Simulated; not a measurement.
# PdHgCl6Cs2, BLYP: a self-consistent calculation at fixed positions

Program: an electronic-structure code (development build), plane waves with its own PAW datasets. The cell is a slab in vacuum. It was generated, and needn't be a real material.

## Input

Lengths are in Å, energies in eV and positions fractional. Keys for the starting density, mixing and convergence are left out.

```yaml
crystal:
  lattice:
    - [7.401796, 0.0, 0.0]
    - [3.651197, -6.454496, 0.0]
    - [0.0, 0.0, 21.82808473]
  atoms:
    - { symbol: Pd, position: [0.895478, 0.85139, 0.47543461] }
    - { symbol: Hg, position: [0.246328, 0.15424, 0.61059341] }
    - { symbol: Cl, position: [0.101137, 0.452451, 0.55204529] }
    - { symbol: Cl, position: [0.674739, 0.261358, 0.38940659] }
    - { symbol: Cs, position: [0.547083, 0.528431, 0.54759627] }
    - { symbol: Cs, position: [0.200366, 0.197279, 0.39846723] }
    - { symbol: Cl, position: [0.021725, 0.01107, 0.53569986] }
    - { symbol: Cl, position: [0.167183, 0.720279, 0.41180834] }
    - { symbol: Cl, position: [0.743686, 0.719571, 0.41004439] }
    - { symbol: Cl, position: [0.608808, 0.989262, 0.53092904] }
kpoints:
  mp_grid: { grid: [3, 3, 1], shift: [0.5, 0.5, 0.0] }
magnetization:
  spin_polarized: false
scf:
  occupations: { method: fermi_dirac }
  lower_state_search: "off"
hamiltonian:
  pseudopotentials: { kind: paw }
  xc: blyp
efield:
  axis: 3
  dipole_correction: true
  amplitude: -0.179
basis:
  ecutwfc: 420
```

## Result

- Free energy: -38724.0952 eV per cell, -3872.4095 eV per atom (its zero depends on the PAW datasets)
- Energy extrapolated to zero smearing: -38723.9949 eV per cell
- Valence electrons: 98
- k-points at the start of the run: 5
- Spin: not polarised

Electrons near each atom are the smooth valence density's integral over a sphere (radii in Å: Pd 1.40, Hg 1.40, Cl 1.28, Cs 1.40). The spheres may overlap, only waves up to 11 Å⁻¹ are summed, and the values aren't ionic charges.

| Atom | Electrons |
|---|---|
| Pd 1 | 17.48 |
| Hg 2 | 18.53 |
| Cl 3 | 6.22 |
| Cl 4 | 6.04 |
| Cs 5 | 6.66 |
| Cs 6 | 6.66 |
| Cl 7 | 6.26 |
| Cl 8 | 6.23 |
| Cl 9 | 6.18 |
| Cl 10 | 6.29 |

Long-wave Fourier components of the smooth valence density, as its integral over the cell times exp(-iG·r), in electrons:

| h k l | d, Å | Re | Im |
|---|---|---|---|
| 0 0 1 | 21.828 | -85.4 | 0.58 |
| 0 0 2 | 10.914 | 53.5 | -1.24 |
| 0 0 3 | 7.276 | -17.0 | 1.92 |
| 0 1 0 | 6.455 | 18.9 | -2.83 |
| 1 0 0 | 6.442 | 15.0 | -6.63 |
| 1 1 0 | 6.400 | -14.5 | 7.89 |
| 0 1 1 | 6.190 | -6.44 | 2.64 |
| 0 1 -1 | 6.190 | -26.8 | -5.25 |
| 1 0 1 | 6.179 | -1.32 | 0.35 |
| 1 0 -1 | 6.179 | -27.5 | 5.12 |
| 1 1 1 | 6.141 | 20.5 | -18.5 |
| 1 1 -1 | 6.141 | 1.70 | -1.24 |
| 0 1 2 | 5.556 | -5.77 | 5.91 |
| 0 1 -2 | 5.556 | 28.1 | 16.2 |

This state isn't known to be the ground state.
